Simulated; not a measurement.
# Fe, LC-ωPBE: a self-consistent calculation at fixed positions

Program: an electronic-structure code (development build), plane waves with its own PAW datasets. The system is an isolated atom, molecule or cluster in a periodic box.

## Input

Lengths are in Å, energies in eV and positions fractional. Keys for the starting density, mixing and convergence are left out.

```yaml
crystal:
  lattice:
    - [7.67329, 0.0, 0.0]
    - [0.0, 7.67329, 0.0]
    - [0.0, 0.0, 7.67329]
  atoms:
    - { symbol: Fe, position: [0.5, 0.5, 0.5], spin: 4.0 }
kpoints:
  mp_grid: { grid: [1, 1, 1], shift: [0, 0, 0] }
magnetization:
  spin_polarized: true
scf:
  occupations: { method: gaussian, width: 0.0404 }
hamiltonian:
  pseudopotentials: { kind: paw }
  xc: lc_wpbe
basis:
  ecutwfc: 420
```

## Result

- Free energy: -4476.5110 eV per cell, -4476.5110 eV per atom (its zero depends on the PAW datasets)
- Energy extrapolated to zero smearing: -4476.5110 eV per cell
- Valence electrons: 16
- k-points at the start of the run: 1
- Spin: collinear
- Total spin moment of the cell: about 4.0 μB

Electrons near each atom are the smooth valence density's integral over a sphere (radii in Å: Fe 1.40). The spheres may overlap, only waves up to 11 Å⁻¹ are summed, and the values aren't ionic charges. The spin moments are the program's own, from other spheres that don't overlap.

| Atom | Electrons | Spin moment, μB |
|---|---|---|
| Fe 1 | 14.70 | 4.00 |

Long-wave Fourier components of the smooth valence density, as its integral over the cell times exp(-iG·r), in electrons:

| h k l | d, Å | Re | Im |
|---|---|---|---|
| 0 0 1 | 7.673 | -14.9 | 0.00 |
| 0 1 0 | 7.673 | -15.0 | 0.00 |
| 1 0 0 | 7.673 | -14.9 | 0.00 |
| 0 1 1 | 5.426 | 14.1 | 0.00 |
| 0 1 -1 | 5.426 | 14.1 | 0.00 |
| 1 0 1 | 5.426 | 14.0 | 0.00 |
| 1 0 -1 | 5.426 | 14.0 | 0.00 |
| 1 1 0 | 5.426 | 14.1 | 0.00 |
| 1 -1 0 | 5.426 | 14.1 | 0.00 |
| 1 1 1 | 4.430 | -13.3 | 0.00 |
| 1 1 -1 | 4.430 | -13.3 | 0.00 |
| 1 -1 1 | 4.430 | -13.3 | 0.00 |
| 1 -1 -1 | 4.430 | -13.3 | 0.00 |
| 0 0 2 | 3.837 | 12.6 | 0.00 |

This state isn't known to be the ground state.
